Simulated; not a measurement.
# Ag2Na6S3Se, PBE: a self-consistent calculation at fixed positions

Program: an electronic-structure code (development build), plane waves with its own PAW datasets. The cell is a crystal's, with a point defect. It was generated, and needn't be a real material.

## Input

Lengths are in Å, energies in eV and positions fractional. Keys for the starting density, mixing and convergence are left out.

```yaml
crystal:
  lattice:
    - [-0.014491, -0.007497, 7.052195]
    - [6.436447, 0.007682, -0.013407]
    - [3.233044, 6.280659, -3.53964]
  atoms:
    - { symbol: Ag, position: [0.992084, 0.953727, 0.037529] }
    - { symbol: Ag, position: [0.543957, 0.98472, 0.035549] }
    - { symbol: Na, position: [0.252092, 0.491883, 0.000358] }
    - { symbol: Na, position: [0.703351, 0.4833, 0.983146] }
    - { symbol: S, position: [0.13195, 0.128011, 0.273461] }
    - { symbol: S, position: [0.865203, 0.897243, 0.747599] }
    - { symbol: Se, position: [0.323318, 0.437827, 0.726944] }
    - { symbol: S, position: [0.660802, 0.578788, 0.254181] }
    - { symbol: Na, position: [0.458429, 0.735331, 0.454948] }
    - { symbol: Na, position: [0.056351, 0.240173, 0.549941] }
    - { symbol: Na, position: [0.580811, 0.215848, 0.583614] }
    - { symbol: Na, position: [0.974893, 0.762725, 0.47145] }
kpoints:
  mp_grid: { grid: [3, 3, 3], shift: [0.5, 0.5, 0.5] }
magnetization:
  spin_polarized: false
scf:
  occupations: { method: fermi_dirac, width: 0.0115 }
  lower_state_search: "off"
hamiltonian:
  pseudopotentials: { kind: paw }
  xc: pbe
total_charge: -1
basis:
  ecutwfc: 420
```

## Result

- Free energy: -32277.0252 eV per cell, -2689.7521 eV per atom (its zero depends on the PAW datasets)
- Energy extrapolated to zero smearing: -32277.0241 eV per cell
- Valence electrons: 127
- k-points at the start of the run: 14
- Spin: not polarised

Electrons near each atom are the smooth valence density's integral over a sphere (radii in Å: Ag 1.40, Na 1.40, S 1.32, Se 1.40). The spheres may overlap, only waves up to 11 Å⁻¹ are summed, and the values aren't ionic charges.

| Atom | Electrons |
|---|---|
| Ag 1 | 18.23 |
| Ag 2 | 18.08 |
| Na 3 | 8.36 |
| Na 4 | 8.39 |
| S 5 | 5.35 |
| S 6 | 5.48 |
| Se 7 | 15.20 |
| S 8 | 5.40 |
| Na 9 | 8.32 |
| Na 10 | 8.43 |
| Na 11 | 8.44 |
| Na 12 | 8.44 |

Long-wave Fourier components of the smooth valence density, as its integral over the cell times exp(-iG·r), in electrons:

| h k l | d, Å | Re | Im |
|---|---|---|---|
| 0 0 1 | 6.273 | 15.9 | 5.21 |
| 1 0 -1 | 6.153 | -11.6 | 12.0 |
| 1 0 0 | 6.142 | -3.48 | -3.20 |
| 0 1 1 | 5.732 | 28.4 | -10.4 |
| 0 1 0 | 5.721 | 8.75 | 1.57 |
| 1 -1 -1 | 4.764 | 10.6 | -5.30 |
| 1 1 0 | 4.744 | 5.42 | 18.4 |
| 1 -1 -2 | 3.800 | -19.5 | -3.29 |
| 1 -1 0 | 3.788 | 21.0 | 10.3 |
| 1 1 1 | 3.784 | -22.9 | 7.89 |
| 1 1 -1 | 3.783 | 23.1 | 5.43 |
| 1 0 -2 | 3.600 | 3.57 | 8.83 |
| 1 0 1 | 3.594 | 5.08 | 1.60 |
| 2 0 -1 | 3.526 | 7.02 | 5.38 |

This state isn't known to be the ground state.
